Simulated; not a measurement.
# Sm2O4H4, a composed functional: a self-consistent calculation at fixed positions

Program: an electronic-structure code (development build), plane waves with its own PAW datasets. The cell is a known structure type with other elements put in, at an estimated volume. It was generated, and needn't be a real material.

## Input

Lengths are in Å, energies in eV and positions fractional. Keys for the starting density, mixing and convergence are left out.

```yaml
crystal:
  lattice:
    - [3.16693816, 0.0, 0.0]
    - [1.58346858, -6.73910326, 0.0]
    - [0.0, 0.0, -4.08420474]
  atoms:
    - { symbol: Sm, position: [0.6828, 0.6344, 0.75] }
    - { symbol: Sm, position: [0.3172, 0.3656, 0.25] }
    - { symbol: O, position: [0.2902, 0.4196, 0.75] }
    - { symbol: O, position: [0.7098, 0.5804, 0.25] }
    - { symbol: O, position: [0.082, 0.836, 0.75] }
    - { symbol: O, position: [0.918, 0.164, 0.25] }
    - { symbol: H, position: [0.0186, 0.9628, 0.6076] }
    - { symbol: H, position: [0.9814, 0.0372, 0.1076] }
    - { symbol: H, position: [0.9814, 0.0372, 0.3924] }
    - { symbol: H, position: [0.0186, 0.9628, 0.8924] }
kpoints:
  mp_grid: { grid: [6, 3, 5], shift: [0.0, 0.0, 0.5] }
magnetization:
  spin_polarized: false
scf:
  occupations: { method: fermi_dirac, width: 0.0131 }
  lower_state_search: "off"
hamiltonian:
  pseudopotentials: { kind: paw }
  xc:
    exchange: { pbe: { weight: 1.0, kappa: 0.61, mu: 0.2294 } }
    correlation: pbe
basis:
  ecutwfc: 420
```

## Result

- Free energy: -18817.6971 eV per cell, -1881.7697 eV per atom (its zero depends on the PAW datasets)
- Energy extrapolated to zero smearing: -18817.6857 eV per cell
- Valence electrons: 60
- k-points at the start of the run: 30
- Spin: not polarised

Electrons near each atom are the smooth valence density's integral over a sphere (radii in Å: Sm 1.40, O 0.95, H 0.66). The spheres may overlap, only waves up to 11 Å⁻¹ are summed, and the values aren't ionic charges.

| Atom | Electrons |
|---|---|
| Sm 1 | 14.72 |
| Sm 2 | 14.72 |
| O 3 | 5.88 |
| O 4 | 5.88 |
| O 5 | 6.08 |
| O 6 | 6.08 |
| H 7 | 1.03 |
| H 8 | 1.03 |
| H 9 | 1.03 |
| H 10 | 1.03 |

Long-wave Fourier components of the smooth valence density, as its integral over the cell times exp(-iG·r), in electrons:

| h k l | d, Å | Re | Im |
|---|---|---|---|
| 0 1 0 | 6.739 | -19.3 | 0.00 |
| 0 1 1 | 3.493 | -18.8 | 0.00 |
| 0 1 -1 | 3.493 | 18.8 | 0.00 |
| 0 2 0 | 3.370 | 0.68 | 0.00 |
| 1 0 0 | 3.083 | 0.53 | 0.00 |
| 1 1 0 | 3.083 | 0.53 | 0.00 |
| 0 2 1 | 2.599 | 0.34 | 0.00 |
| 0 2 -1 | 2.599 | -0.34 | 0.00 |
| 1 2 0 | 2.588 | 21.9 | 0.00 |
| 1 -1 0 | 2.588 | 21.9 | 0.00 |
| 1 0 1 | 2.461 | -1.30 | 0.00 |
| 1 0 -1 | 2.461 | 1.30 | 0.00 |
| 1 1 1 | 2.461 | 1.30 | 0.00 |
| 1 1 -1 | 2.461 | -1.30 | 0.00 |

This state isn't known to be the ground state.
